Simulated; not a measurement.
# Br6B2, PBE: a self-consistent calculation at fixed positions

Program: an electronic-structure code (development build), plane waves with its own PAW datasets. The cell is strained, with displaced atoms. It was generated, and needn't be a real material.

## Input

Lengths are in Å, energies in eV and positions fractional. Keys for the starting density, mixing and convergence are left out.

```yaml
crystal:
  lattice:
    - [6.108117, -0.181037, -0.003988]
    - [-3.210841, 5.914235, 0.181619]
    - [-0.004273, 0.222243, 6.893682]
  atoms:
    - { symbol: Br, position: [0.318421, 0.988662, 0.220197] }
    - { symbol: Br, position: [0.342867, 0.359757, 0.75444] }
    - { symbol: Br, position: [0.978267, 0.310718, 0.313109] }
    - { symbol: Br, position: [0.666751, 0.007439, 0.78416] }
    - { symbol: Br, position: [0.667201, 0.697822, 0.277063] }
    - { symbol: Br, position: [0.009988, 0.710767, 0.771632] }
    - { symbol: B, position: [0.335682, 0.678539, 0.216817] }
    - { symbol: B, position: [0.677235, 0.362668, 0.756291] }
kpoints:
  mp_grid: { grid: [4, 3, 3], shift: [0.0, 0.0, 0.0] }
magnetization:
  spin_polarized: false
scf:
  occupations: { method: fermi_dirac }
  lower_state_search: "off"
hamiltonian:
  pseudopotentials: { kind: paw }
  xc: pbe
basis:
  ecutwfc: 420
```

## Result

- Free energy: -17010.8927 eV per cell, -2126.3616 eV per atom (its zero depends on the PAW datasets)
- Energy extrapolated to zero smearing: -17010.8927 eV per cell
- Valence electrons: 48
- k-points at the start of the run: 19
- Spin: not polarised

Electrons near each atom are the smooth valence density's integral over a sphere (radii in Å: Br 1.40, B 1.15). The spheres may overlap, only waves up to 11 Å⁻¹ are summed, and the values aren't ionic charges.

| Atom | Electrons |
|---|---|
| Br 1 | 5.99 |
| Br 2 | 6.05 |
| Br 3 | 5.92 |
| Br 4 | 5.92 |
| Br 5 | 6.06 |
| Br 6 | 5.96 |
| B 7 | 2.33 |
| B 8 | 2.27 |

Long-wave Fourier components of the smooth valence density, as its integral over the cell times exp(-iG·r), in electrons:

| h k l | d, Å | Re | Im |
|---|---|---|---|
| 0 0 1 | 6.884 | 0.62 | 0.46 |
| 0 1 0 | 5.808 | -0.05 | 1.60 |
| 1 -1 0 | 5.531 | -1.28 | 0.83 |
| 1 0 0 | 5.280 | -1.82 | 0.45 |
| 0 1 1 | 4.583 | 5.48 | 0.32 |
| 1 -1 -1 | 4.374 | -4.99 | -2.86 |
| 0 1 -1 | 4.307 | -0.60 | 3.00 |
| 1 -1 1 | 4.252 | 2.70 | -1.08 |
| 1 0 1 | 4.251 | -4.30 | -1.31 |
| 1 0 -1 | 4.130 | 0.69 | -0.84 |
| 0 0 2 | 3.442 | -21.7 | 4.46 |
| 1 -2 0 | 3.356 | -9.16 | -1.25 |
| 1 1 0 | 3.189 | -4.40 | 0.08 |
| 1 -2 -1 | 3.083 | 13.7 | 4.39 |

This state isn't known to be the ground state.
